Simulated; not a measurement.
# CoO2H, revPBE0: a self-consistent calculation at fixed positions

Program: an electronic-structure code (development build), plane waves with its own PAW datasets. The cell is strained, with displaced atoms. It was generated, and needn't be a real material.

## Input

Lengths are in Å, energies in eV and positions fractional. Keys for the starting density, mixing and convergence are left out.

```yaml
crystal:
  lattice:
    - [2.867874, -0.004882, 0.003368]
    - [-1.438165, 2.474372, -0.005307]
    - [-1.430094, 0.819894, 4.45271]
  atoms:
    - { symbol: Co, position: [0.99385, 0.000303, 0.002579], spin: 3.0 }
    - { symbol: O, position: [0.407755, 0.593739, 0.218676] }
    - { symbol: O, position: [0.590478, 0.409612, 0.781433] }
    - { symbol: H, position: [0.504571, 0.494462, 0.507849] }
kpoints:
  mp_grid: { grid: [5, 5, 2], shift: [0, 0, 0] }
magnetization:
  spin_polarized: true
scf:
  occupations: { method: fermi_dirac }
hamiltonian:
  pseudopotentials: { kind: paw }
  xc: revpbe0
basis:
  ecutwfc: 420
```

## Result

The hybrid ran on the mesh above. Its free energy and density were then corrected to a 7×7×4 mesh, by adding the change that a revPBE run showed between the two meshes.

- Free energy: -6279.1868 eV per cell, -1569.7967 eV per atom (its zero depends on the PAW datasets)
- Valence electrons: 30
- k-points at the start of the run: 26
- Spin: collinear, with every site's spin moment under 0.01 μB

Electrons near each atom are the smooth valence density's integral over a sphere (radii in Å: Co 1.39, O 0.95, H 0.66). The spheres may overlap, only waves up to 11 Å⁻¹ are summed, and the values aren't ionic charges.

| Atom | Electrons |
|---|---|
| Co 1 | 17.75 |
| O 2 | 5.81 |
| O 3 | 5.83 |
| H 4 | 0.73 |

Long-wave Fourier components of the smooth valence density, as the integral over the cell of the density times exp(-iG·r), in electrons:

| h k l | d, Å | Re | Im |
|---|---|---|---|
| 0 0 1 | 4.456 | 15.8 | -0.20 |
| 1 -1 -1 | 2.441 | 4.42 | 0.53 |
| 1 0 0 | 2.436 | 4.25 | 0.40 |
| 0 1 0 | 2.432 | 4.28 | 0.04 |
| 1 -1 0 | 2.331 | 14.1 | 0.46 |
| 1 0 -1 | 2.322 | 13.7 | 0.61 |
| 0 1 1 | 2.316 | 13.8 | -0.23 |
| 0 0 2 | 2.228 | 4.29 | -0.36 |
| 1 0 1 | 1.990 | 5.63 | 0.17 |
| 1 -1 -2 | 1.990 | 5.43 | 0.64 |
| 0 1 -1 | 1.990 | 5.62 | 0.21 |
| 1 -1 1 | 1.823 | 13.6 | 0.33 |
| 1 0 -2 | 1.817 | 13.6 | 0.63 |
| 0 1 2 | 1.812 | 13.5 | -0.34 |

This state isn't known to be the ground state. A hybrid can settle in a wrong state on a partly filled d or f shell, so these values are doubtful.
